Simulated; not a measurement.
# Se8C4K2Cu2, r2SCAN: a self-consistent calculation at fixed positions

Program: an electronic-structure code (development build), plane waves with its own PAW datasets. The cell is a known structure type with other elements put in, at an estimated volume. It was generated, and needn't be a real material.

## Input

Lengths are in Å, energies in eV and positions fractional. Keys for the starting density, mixing and convergence are left out.

```yaml
crystal:
  lattice:
    - [3.768649, 0.0, 0.0]
    - [1.884324, -6.375094, 0.0]
    - [0.0, 0.0, -13.021732]
  atoms:
    - { symbol: Se, position: [0.43253, 0.13494, 0.75] }
    - { symbol: Se, position: [0.56747, 0.86506, 0.25] }
    - { symbol: C, position: [0.36587, 0.26826, 0.93709] }
    - { symbol: C, position: [0.63413, 0.73174, 0.43709] }
    - { symbol: C, position: [0.63413, 0.73174, 0.06291] }
    - { symbol: C, position: [0.36587, 0.26826, 0.56291] }
    - { symbol: K, position: [0.1095, 0.781, 0.75] }
    - { symbol: K, position: [0.8905, 0.219, 0.25] }
    - { symbol: Cu, position: [0.83765, 0.3247, 0.75] }
    - { symbol: Cu, position: [0.16235, 0.6753, 0.25] }
    - { symbol: Se, position: [0.26412, 0.47176, 0.38886] }
    - { symbol: Se, position: [0.73588, 0.52824, 0.88886] }
    - { symbol: Se, position: [0.73588, 0.52824, 0.61114] }
    - { symbol: Se, position: [0.26412, 0.47176, 0.11114] }
    - { symbol: Se, position: [0.0, 0.0, 0.0] }
    - { symbol: Se, position: [0.0, 0.0, 0.5] }
kpoints:
  mp_grid: { grid: [5, 3, 2], shift: [0.5, 0.5, 0.0] }
magnetization:
  spin_polarized: false
scf:
  occupations: { method: fermi_dirac }
  lower_state_search: "off"
hamiltonian:
  pseudopotentials: { kind: paw }
  xc: r2scan
basis:
  ecutwfc: 500
```

## Result

- Free energy: -61159.7715 eV per cell, -3822.4857 eV per atom (its zero depends on the PAW datasets)
- Energy extrapolated to zero smearing: -61159.5552 eV per cell
- Valence electrons: 200
- k-points at the start of the run: 16
- Spin: not polarised

Electrons near each atom are the smooth valence density's integral over a sphere (radii in Å: Se 1.40, C 1.06, K 1.40, Cu 1.40). The spheres may overlap, only waves up to 11 Å⁻¹ are summed, and the values aren't ionic charges.

| Atom | Electrons |
|---|---|
| Se 1 | 15.16 |
| Se 2 | 15.16 |
| C 3 | 2.98 |
| C 4 | 2.98 |
| C 5 | 2.98 |
| C 6 | 2.98 |
| K 7 | 7.92 |
| K 8 | 7.92 |
| Cu 9 | 19.20 |
| Cu 10 | 19.20 |
| Se 11 | 14.95 |
| Se 12 | 14.95 |
| Se 13 | 14.95 |
| Se 14 | 14.95 |
| Se 15 | 14.69 |
| Se 16 | 14.69 |

Long-wave Fourier components of the smooth valence density, as its integral over the cell times exp(-iG·r), in electrons:

| h k l | d, Å | Re | Im |
|---|---|---|---|
| 0 0 2 | 6.511 | -30.9 | 0.00 |
| 0 1 0 | 6.375 | -23.5 | 0.00 |
| 0 1 1 | 5.726 | 36.6 | 0.00 |
| 0 1 -1 | 5.726 | -36.6 | 0.00 |
| 0 1 2 | 4.555 | 11.5 | 0.00 |
| 0 1 -2 | 4.555 | 11.5 | 0.00 |
| 1 1 0 | 3.614 | 16.4 | 0.00 |
| 1 0 0 | 3.614 | 16.4 | 0.00 |
| 0 1 3 | 3.588 | -32.4 | 0.00 |
| 0 1 -3 | 3.588 | 32.4 | 0.00 |
| 1 1 1 | 3.482 | 36.8 | 0.00 |
| 1 1 -1 | 3.482 | -36.8 | 0.00 |
| 1 0 1 | 3.482 | -36.8 | 0.00 |
| 1 0 -1 | 3.482 | 36.8 | 0.00 |

This state isn't known to be the ground state.
